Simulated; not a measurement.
# Sb2Ni2Tb2, PBE: a self-consistent calculation at fixed positions

Program: an electronic-structure code (development build), plane waves with its own PAW datasets. The cell matches entry 1537829 of the Crystallography Open Database, at 1.006 times its volume per atom.

## Input

Lengths are in Å, energies in eV and positions fractional. Keys for the starting density, mixing and convergence are left out.

```yaml
crystal:
  lattice:
    - [0.0, 3.16930428, 3.16930428]
    - [3.16930428, 0.0, 3.16930428]
    - [6.33860856, 6.33860856, 0.0]
  atoms:
    - { symbol: Sb, position: [0.0, 0.0, 0.0] }
    - { symbol: Sb, position: [0.0, 0.0, 0.5] }
    - { symbol: Ni, position: [0.25, 0.25, 0.125] }
    - { symbol: Ni, position: [0.25, 0.25, 0.625] }
    - { symbol: Tb, position: [0.5, 0.5, 0.25] }
    - { symbol: Tb, position: [0.5, 0.5, 0.75] }
kpoints:
  mp_grid: { grid: [5, 5, 3], shift: [0.0, 0.0, 0.0] }
magnetization:
  spin_polarized: true
scf:
  occupations: { method: fermi_dirac }
hamiltonian:
  pseudopotentials: { kind: paw }
  xc: pbe
basis:
  ecutwfc: 420
```

## Result

- Free energy: -44541.1142 eV per cell, -7423.5190 eV per atom (its zero depends on the PAW datasets)
- Energy extrapolated to zero smearing: -44540.9442 eV per cell
- Valence electrons: 104
- k-points at the start of the run: 24
- Spin: collinear
- Total spin moment of the cell: about 12.0 μB

Electrons near each atom are the smooth valence density's integral over a sphere (radii in Å: Sb 1.40, Ni 1.38, Tb 1.40). The spheres may overlap, only waves up to 11 Å⁻¹ are summed, and the values aren't ionic charges. The spin moments are the program's own, from other spheres that don't overlap.

| Atom | Electrons | Spin moment, μB |
|---|---|---|
| Sb 1 | 13.27 | -0.02 |
| Sb 2 | 13.27 | -0.02 |
| Ni 3 | 17.80 | 0.03 |
| Ni 4 | 17.80 | 0.03 |
| Tb 5 | 16.89 | 5.88 |
| Tb 6 | 16.89 | 5.88 |

Long-wave Fourier components of the smooth valence density, as its integral over the cell times exp(-iG·r), in electrons:

| h k l | d, Å | Re | Im |
|---|---|---|---|
| 0 0 2 | 3.660 | -5.81 | -29.7 |
| 0 1 0 | 3.660 | -5.81 | -29.7 |
| 1 0 0 | 3.660 | -5.81 | -29.7 |
| 1 1 2 | 3.660 | -5.81 | 29.7 |
| 1 0 2 | 3.169 | 14.6 | 0.00 |
| 0 1 2 | 3.169 | 14.6 | 0.00 |
| 1 1 0 | 3.169 | 14.6 | 0.00 |
| 0 1 -2 | 2.241 | 53.6 | 0.00 |
| 1 0 -2 | 2.241 | 53.6 | 0.00 |
| 1 1 4 | 2.241 | 53.6 | 0.00 |
| 1 -1 0 | 2.241 | 53.6 | 0.00 |
| 2 1 2 | 2.241 | 53.6 | 0.00 |
| 1 2 2 | 2.241 | 53.6 | 0.00 |
| 1 0 4 | 1.911 | -3.27 | 20.0 |

This state isn't known to be the ground state. An open f shell has many self-consistent states, and a run often ends in a higher one.
